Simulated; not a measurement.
# O8Lu2V2, PBE: a self-consistent calculation at fixed positions

Program: an electronic-structure code (development build), plane waves with its own PAW datasets. The cell is strained, with displaced atoms. It was generated, and needn't be a real material.

## Input

Lengths are in Å, energies in eV and positions fractional. Keys for the starting density, mixing and convergence are left out.

```yaml
crystal:
  lattice:
    - [-3.37673507, 3.67862242, 3.16786136]
    - [3.68129333, -3.47741401, 3.28490214]
    - [3.39969604, 3.50037498, -2.93999853]
  atoms:
    - { symbol: O, position: [0.54013672, 0.34625214, 0.15298488] }
    - { symbol: O, position: [0.08064817, 0.39376172, 0.32339427] }
    - { symbol: O, position: [0.18034519, 0.3655195, 0.7886501] }
    - { symbol: O, position: [0.11491829, 0.82096895, 0.71849162] }
    - { symbol: O, position: [0.21519329, 0.90044963, 0.29410009] }
    - { symbol: O, position: [0.66331113, 0.46869282, 0.81923332] }
    - { symbol: O, position: [0.58404678, 0.87531299, 0.6726048] }
    - { symbol: O, position: [0.66845352, 0.83349531, 0.18738089] }
    - { symbol: Lu, position: [0.00148161, 0.00663143, 0.98850232] }
    - { symbol: Lu, position: [0.72740739, 0.24416245, 0.50584011] }
    - { symbol: V, position: [0.49975131, 0.49843109, 0.00698659] }
    - { symbol: V, position: [0.24248158, 0.76733406, 0.51425772] }
kpoints:
  mp_grid: { grid: [4, 4, 4], shift: [0.5, 0.5, 0.0] }
magnetization:
  spin_polarized: false
scf:
  occupations: { method: fermi_dirac }
  lower_state_search: "off"
hamiltonian:
  pseudopotentials: { kind: paw }
  xc: pbe
basis:
  ecutwfc: 420
```

## Result

- Free energy: -39840.5280 eV per cell, -3320.0440 eV per atom (its zero depends on the PAW datasets)
- Energy extrapolated to zero smearing: -39840.5280 eV per cell
- Valence electrons: 124
- k-points at the start of the run: 32
- Spin: not polarised

Electrons near each atom are the smooth valence density's integral over a sphere (radii in Å: O 0.95, Lu 1.40, V 1.40). The spheres may overlap, only waves up to 11 Å⁻¹ are summed, and the values aren't ionic charges.

| Atom | Electrons |
|---|---|
| O 1 | 6.11 |
| O 2 | 5.62 |
| O 3 | 5.72 |
| O 4 | 5.94 |
| O 5 | 5.75 |
| O 6 | 5.86 |
| O 7 | 5.69 |
| O 8 | 5.75 |
| Lu 9 | 22.86 |
| Lu 10 | 22.73 |
| V 11 | 16.65 |
| V 12 | 15.01 |

Long-wave Fourier components of the smooth valence density, as its integral over the cell times exp(-iG·r), in electrons:

| h k l | d, Å | Re | Im |
|---|---|---|---|
| 0 0 1 | 5.034 | 1.36 | 3.55 |
| 1 -1 0 | 5.024 | 1.85 | -3.54 |
| 0 1 0 | 4.992 | 9.36 | -7.85 |
| 1 0 0 | 4.939 | 4.87 | 7.09 |
| 0 1 -1 | 4.641 | 5.55 | 6.25 |
| 1 0 -1 | 4.538 | 7.11 | -7.63 |
| 1 -1 1 | 3.584 | 61.0 | 0.27 |
| 1 -1 -1 | 3.528 | 59.9 | -0.46 |
| 1 1 -1 | 3.210 | 3.15 | -4.73 |
| 1 0 1 | 2.983 | 6.16 | -2.26 |
| 0 1 1 | 2.978 | 0.77 | 3.83 |
| 1 -2 0 | 2.905 | 2.88 | -4.58 |
| 2 -1 0 | 2.873 | 4.97 | -1.45 |
| 1 1 0 | 2.856 | 45.3 | -0.39 |

This state isn't known to be the ground state.
